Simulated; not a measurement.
# Rh2O4, r2SCAN +U with spin-orbit coupling: a self-consistent calculation at fixed positions

Program: an electronic-structure code (development build), plane waves with its own PAW datasets. The cell is a known structure type with other elements put in, at an estimated volume. It was generated, and needn't be a real material.

## Input

Lengths are in Å, energies in eV and positions fractional. Keys for the starting density, mixing and convergence are left out.

```yaml
crystal:
  lattice:
    - [4.55072602, 0.0, 0.0]
    - [0.0, 4.55072602, 0.0]
    - [0.0, 0.0, 2.99142738]
  atoms:
    - { symbol: Rh, position: [0.0, 0.0, 0.0] }
    - { symbol: Rh, position: [0.5, 0.5, 0.5] }
    - { symbol: O, position: [0.304, 0.304, 0.0] }
    - { symbol: O, position: [0.696, 0.696, 0.0] }
    - { symbol: O, position: [0.804, 0.196, 0.5] }
    - { symbol: O, position: [0.196, 0.804, 0.5] }
kpoints:
  mp_grid: { grid: [4, 4, 6], shift: [0.5, 0.5, 0.5] }
magnetization:
  noncollinear: true
  spin_orbit: true
scf:
  occupations: { method: fermi_dirac }
hamiltonian:
  pseudopotentials: { kind: paw_fr }
  xc: r2scan
  hubbard:
    projectors: all-electron-ortho-atomic
    sites: [{ species: Rh, l: d, u_eff: 2.11 }]
    double_counting: amf
basis:
  ecutwfc: 500
```

## Result

- Free energy: -15087.4285 eV per cell, -2514.5714 eV per atom (its zero depends on the PAW datasets)
- Energy extrapolated to zero smearing: -15087.3673 eV per cell
- Valence electrons: 58
- k-points at the start of the run: 9
- Spin: spinor wavefunctions, with every site's spin moment under 0.01 μB

Electrons near each atom are the smooth valence density's integral over a sphere (radii in Å: Rh 1.40, O 0.95). The spheres may overlap, only waves up to 11 Å⁻¹ are summed, and the values aren't ionic charges.

| Atom | Electrons |
|---|---|
| Rh 1 | 17.01 |
| Rh 2 | 17.01 |
| O 3 | 5.76 |
| O 4 | 5.76 |
| O 5 | 5.76 |
| O 6 | 5.76 |

Eigenvalues of the Hubbard occupation matrices (spin and orbital together):

- Rh 1 4d: 0.43 0.43 0.45 0.45 0.83 0.83 0.91 0.91 0.98 0.98
- Rh 2 4d: 0.43 0.43 0.45 0.45 0.83 0.83 0.91 0.91 0.98 0.98

Long-wave Fourier components of the smooth valence density, as its integral over the cell times exp(-iG·r), in electrons:

| h k l | d, Å | Re | Im |
|---|---|---|---|
| 1 1 0 | 3.218 | 24.0 | 0.00 |
| 1 -1 0 | 3.218 | 24.0 | 0.00 |
| 0 1 1 | 2.500 | 12.6 | 0.00 |
| 0 1 -1 | 2.500 | 12.6 | 0.00 |
| 1 0 1 | 2.500 | 12.6 | 0.00 |
| 1 0 -1 | 2.500 | 12.6 | 0.00 |
| 0 2 0 | 2.275 | 5.04 | 0.00 |
| 2 0 0 | 2.275 | 5.04 | 0.00 |
| 1 1 1 | 2.191 | -11.9 | 0.00 |
| 1 1 -1 | 2.191 | -11.9 | 0.00 |
| 1 -1 1 | 2.191 | 11.9 | 0.00 |
| 1 -1 -1 | 2.191 | 11.9 | 0.00 |
| 1 2 0 | 2.035 | 7.34 | 0.00 |
| 1 -2 0 | 2.035 | -7.34 | 0.00 |

A later search on this cell and these settings reached a state 7.5 meV per atom lower, so the state above isn't the ground state.
